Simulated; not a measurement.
# K2H8Al2, a composed functional: a self-consistent calculation at fixed positions

Program: an electronic-structure code (development build), plane waves with its own PAW datasets. The cell is strained, with displaced atoms. It was generated, and needn't be a real material.

## Input

Lengths are in Å, energies in eV and positions fractional. Keys for the starting density, mixing and convergence are left out.

```yaml
crystal:
  lattice:
    - [-0.141958, 5.551109, -0.020701]
    - [5.54176, -0.141958, -0.103567]
    - [2.820378, 2.728656, -6.676664]
  atoms:
    - { symbol: K, position: [0.34433, 0.095388, 0.744604] }
    - { symbol: K, position: [0.659452, 0.882174, 0.230462] }
    - { symbol: H, position: [0.88051, 0.803652, 0.925958] }
    - { symbol: H, position: [0.297764, 0.16214, 0.429436] }
    - { symbol: H, position: [0.69111, 0.283886, 0.901306] }
    - { symbol: H, position: [0.745294, 0.39919, 0.416788] }
    - { symbol: H, position: [0.115636, 0.202186, 0.084701] }
    - { symbol: H, position: [0.686513, 0.784975, 0.580957] }
    - { symbol: H, position: [0.288278, 0.714199, 0.083456] }
    - { symbol: H, position: [0.243577, 0.57298, 0.586073] }
    - { symbol: Al, position: [0.892569, 0.613767, 0.759673] }
    - { symbol: Al, position: [0.121267, 0.329702, 0.260691] }
kpoints:
  mp_grid: { grid: [4, 4, 3], shift: [0.0, 0.5, 0.5] }
magnetization:
  spin_polarized: false
scf:
  occupations: { method: fermi_dirac }
  lower_state_search: "off"
hamiltonian:
  pseudopotentials: { kind: paw }
  xc: { exchange: { rpbe: 0.46, slater: 0.54 }, correlation: vwn5 }
basis:
  ecutwfc: 420
```

## Result

- Free energy: -4245.2789 eV per cell, -353.7732 eV per atom (its zero depends on the PAW datasets)
- Energy extrapolated to zero smearing: -4245.2789 eV per cell
- Valence electrons: 32
- k-points at the start of the run: 24
- Spin: not polarised

Electrons near each atom are the smooth valence density's integral over a sphere (radii in Å: K 1.40, H 0.66, Al 1.40). The spheres may overlap, only waves up to 11 Å⁻¹ are summed, and the values aren't ionic charges.

| Atom | Electrons |
|---|---|
| K 1 | 7.84 |
| K 2 | 7.83 |
| H 3 | 0.62 |
| H 4 | 0.61 |
| H 5 | 0.64 |
| H 6 | 0.58 |
| H 7 | 0.65 |
| H 8 | 0.58 |
| H 9 | 0.60 |
| H 10 | 0.59 |
| Al 11 | 1.76 |
| Al 12 | 1.78 |

Long-wave Fourier components of the smooth valence density, as its integral over the cell times exp(-iG·r), in electrons:

| h k l | d, Å | Re | Im |
|---|---|---|---|
| 0 0 1 | 6.611 | 0.57 | 0.15 |
| 0 1 1 | 5.173 | 6.46 | 1.06 |
| 1 0 1 | 5.130 | 9.12 | 0.73 |
| 1 0 0 | 5.098 | -5.13 | -0.01 |
| 0 1 0 | 5.038 | 8.19 | 0.45 |
| 1 -1 0 | 4.022 | 1.52 | -0.26 |
| 1 1 1 | 3.820 | 2.96 | 0.74 |
| 0 1 2 | 3.512 | -5.16 | -1.42 |
| 1 -1 -1 | 3.468 | -12.4 | 2.03 |
| 1 0 2 | 3.465 | 3.47 | 0.91 |
| 1 0 -1 | 3.436 | -6.30 | 1.02 |
| 1 -1 1 | 3.405 | 11.9 | -0.22 |
| 0 1 -1 | 3.387 | -3.74 | 0.57 |
| 1 1 2 | 3.354 | 11.5 | 2.61 |

This state isn't known to be the ground state.
